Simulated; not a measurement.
# B3BiO6, a composed functional: a self-consistent calculation at fixed positions

Program: an electronic-structure code (development build), plane waves with its own PAW datasets. The cell is strained, with displaced atoms. It was generated, and needn't be a real material.

## Input

Lengths are in Å, energies in eV and positions fractional. Keys for the starting density, mixing and convergence are left out.

```yaml
crystal:
  lattice:
    - [3.623296, 2.524156, -0.00561]
    - [3.606118, -2.499673, -0.009548]
    - [1.793599, 0.001085, -6.375689]
  atoms:
    - { symbol: B, position: [0.718592, 0.28177, 0.492397] }
    - { symbol: B, position: [0.309534, 0.21058, 0.301089] }
    - { symbol: B, position: [0.8056, 0.701536, 0.688714] }
    - { symbol: Bi, position: [0.013336, 0.002603, 0.995434] }
    - { symbol: O, position: [0.393334, 0.316979, 0.447603] }
    - { symbol: O, position: [0.680053, 0.606864, 0.543025] }
    - { symbol: O, position: [0.499917, 0.090829, 0.125918] }
    - { symbol: O, position: [0.913135, 0.504236, 0.873305] }
    - { symbol: O, position: [0.789075, 0.02711, 0.682982] }
    - { symbol: O, position: [0.972145, 0.218368, 0.310603] }
kpoints:
  mp_grid: { grid: [5, 5, 3], shift: [0.5, 0.5, 0.0] }
magnetization:
  spin_polarized: false
scf:
  occupations: { method: fermi_dirac }
  lower_state_search: "off"
hamiltonian:
  pseudopotentials: { kind: paw }
  xc: { exchange: pbe, correlation: none }
basis:
  ecutwfc: 420
```

## Result

- Free energy: -16076.8284 eV per cell, -1607.6828 eV per atom (its zero depends on the PAW datasets)
- Energy extrapolated to zero smearing: -16076.8284 eV per cell
- Valence electrons: 60
- k-points at the start of the run: 38
- Spin: not polarised

Electrons near each atom are the smooth valence density's integral over a sphere (radii in Å: B 1.15, Bi 1.40, O 0.95). The spheres may overlap, only waves up to 11 Å⁻¹ are summed, and the values aren't ionic charges.

| Atom | Electrons |
|---|---|
| B 1 | 4.90 |
| B 2 | 5.20 |
| B 3 | 4.95 |
| Bi 4 | 12.64 |
| O 5 | 6.01 |
| O 6 | 5.95 |
| O 7 | 5.88 |
| O 8 | 5.86 |
| O 9 | 5.98 |
| O 10 | 5.96 |

Long-wave Fourier components of the smooth valence density, as the integral over the cell of the density times exp(-iG·r), in electrons:

| h k l | d, Å | Re | Im |
|---|---|---|---|
| 0 0 1 | 6.372 | 1.16 | -0.20 |
| 1 0 0 | 4.086 | 8.87 | 10.9 |
| 0 1 0 | 4.059 | 8.62 | -11.9 |
| 1 0 1 | 3.719 | 2.29 | 0.94 |
| 0 1 1 | 3.703 | 1.61 | -1.01 |
| 1 1 0 | 3.478 | 0.46 | -0.55 |
| 1 1 1 | 3.477 | 1.59 | -0.47 |
| 1 0 -1 | 3.215 | 20.6 | -8.57 |
| 0 1 -1 | 3.199 | 21.1 | 6.23 |
| 0 0 2 | 3.186 | 8.72 | 0.67 |
| 1 1 -1 | 2.753 | 3.96 | -0.95 |
| 1 1 2 | 2.753 | 11.0 | -0.71 |
| 1 0 2 | 2.732 | 4.06 | 7.01 |
| 0 1 2 | 2.728 | 4.28 | -7.10 |

This state isn't known to be the ground state.
